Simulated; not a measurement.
# S8Tl6Sb2, r2SCAN: a self-consistent calculation at fixed positions

Program: an electronic-structure code (development build), plane waves with its own PAW datasets. The cell is strained, with displaced atoms. It was generated, and needn't be a real material.

## Input

Lengths are in Å, energies in eV and positions fractional. Keys for the starting density, mixing and convergence are left out.

```yaml
crystal:
  lattice:
    - [6.13697, -0.003323, -0.008494]
    - [-1.499231, 6.045586, -0.010036]
    - [-1.697673, -1.383699, 11.196682]
  atoms:
    - { symbol: S, position: [0.521242, 0.07967, 0.059214] }
    - { symbol: Tl, position: [0.027307, 0.936948, 0.480753] }
    - { symbol: Sb, position: [0.812143, 0.298326, 0.730795] }
    - { symbol: S, position: [0.98864, 0.436301, 0.59005] }
    - { symbol: Tl, position: [0.524934, 0.485458, 0.982551] }
    - { symbol: Tl, position: [0.479706, 0.505709, 0.495827] }
    - { symbol: S, position: [0.069576, 0.19482, 0.255383] }
    - { symbol: S, position: [0.785841, 0.900055, 0.727802] }
    - { symbol: Tl, position: [0.966236, 0.008233, 0.00021] }
    - { symbol: Sb, position: [0.707332, 0.231883, 0.252893] }
    - { symbol: S, position: [0.543421, 0.042127, 0.397098] }
    - { symbol: S, position: [0.00351, 0.449363, 0.924336] }
    - { symbol: S, position: [0.713736, 0.572337, 0.27742] }
    - { symbol: Tl, position: [0.227519, 0.683897, 0.195798] }
    - { symbol: S, position: [0.507403, 0.316715, 0.713998] }
    - { symbol: Tl, position: [0.304642, 0.800655, 0.774983] }
kpoints:
  mp_grid: { grid: [3, 3, 2], shift: [0.0, 0.5, 0.0] }
magnetization:
  spin_polarized: false
scf:
  occupations: { method: fermi_dirac }
  lower_state_search: "off"
hamiltonian:
  pseudopotentials: { kind: paw }
  xc: r2scan
basis:
  ecutwfc: 500
```

## Result

- Free energy: -88998.1954 eV per cell, -5562.3872 eV per atom (its zero depends on the PAW datasets)
- Energy extrapolated to zero smearing: -88998.1954 eV per cell
- Valence electrons: 156
- k-points at the start of the run: 10
- Spin: not polarised

Electrons near each atom are the smooth valence density's integral over a sphere (radii in Å: S 1.32, Tl 1.40, Sb 1.40). The spheres may overlap, only waves up to 11 Å⁻¹ are summed, and the values aren't ionic charges.

| Atom | Electrons |
|---|---|
| S 1 | 5.38 |
| Tl 2 | 11.14 |
| Sb 3 | 14.02 |
| S 4 | 5.46 |
| Tl 5 | 11.22 |
| Tl 6 | 11.19 |
| S 7 | 5.38 |
| S 8 | 5.28 |
| Tl 9 | 11.22 |
| Sb 10 | 13.62 |
| S 11 | 5.34 |
| S 12 | 5.37 |
| S 13 | 5.57 |
| Tl 14 | 11.16 |
| S 15 | 6.01 |
| Tl 16 | 11.18 |

Long-wave Fourier components of the smooth valence density, as the integral over the cell of the density times exp(-iG·r), in electrons:

| h k l | d, Å | Re | Im |
|---|---|---|---|
| 0 0 1 | 11.191 | 1.88 | 0.06 |
| 0 1 0 | 5.998 | -4.97 | -12.7 |
| 1 0 0 | 5.863 | -0.98 | 13.8 |
| 1 0 -1 | 5.615 | 1.41 | -5.25 |
| 0 0 2 | 5.596 | -9.56 | -1.10 |
| 0 1 -1 | 5.584 | 2.69 | 4.15 |
| 0 1 1 | 5.032 | -0.66 | -3.75 |
| 1 -1 0 | 4.865 | -11.4 | -1.52 |
| 1 0 1 | 4.854 | -1.23 | 1.38 |
| 1 -1 -1 | 4.537 | -1.84 | 6.07 |
| 1 0 -2 | 4.459 | 1.91 | -6.71 |
| 1 -1 1 | 4.391 | -5.58 | 2.12 |
| 0 1 -2 | 4.373 | 3.87 | 5.05 |
| 0 1 2 | 3.858 | -0.53 | 12.0 |

This state isn't known to be the ground state.
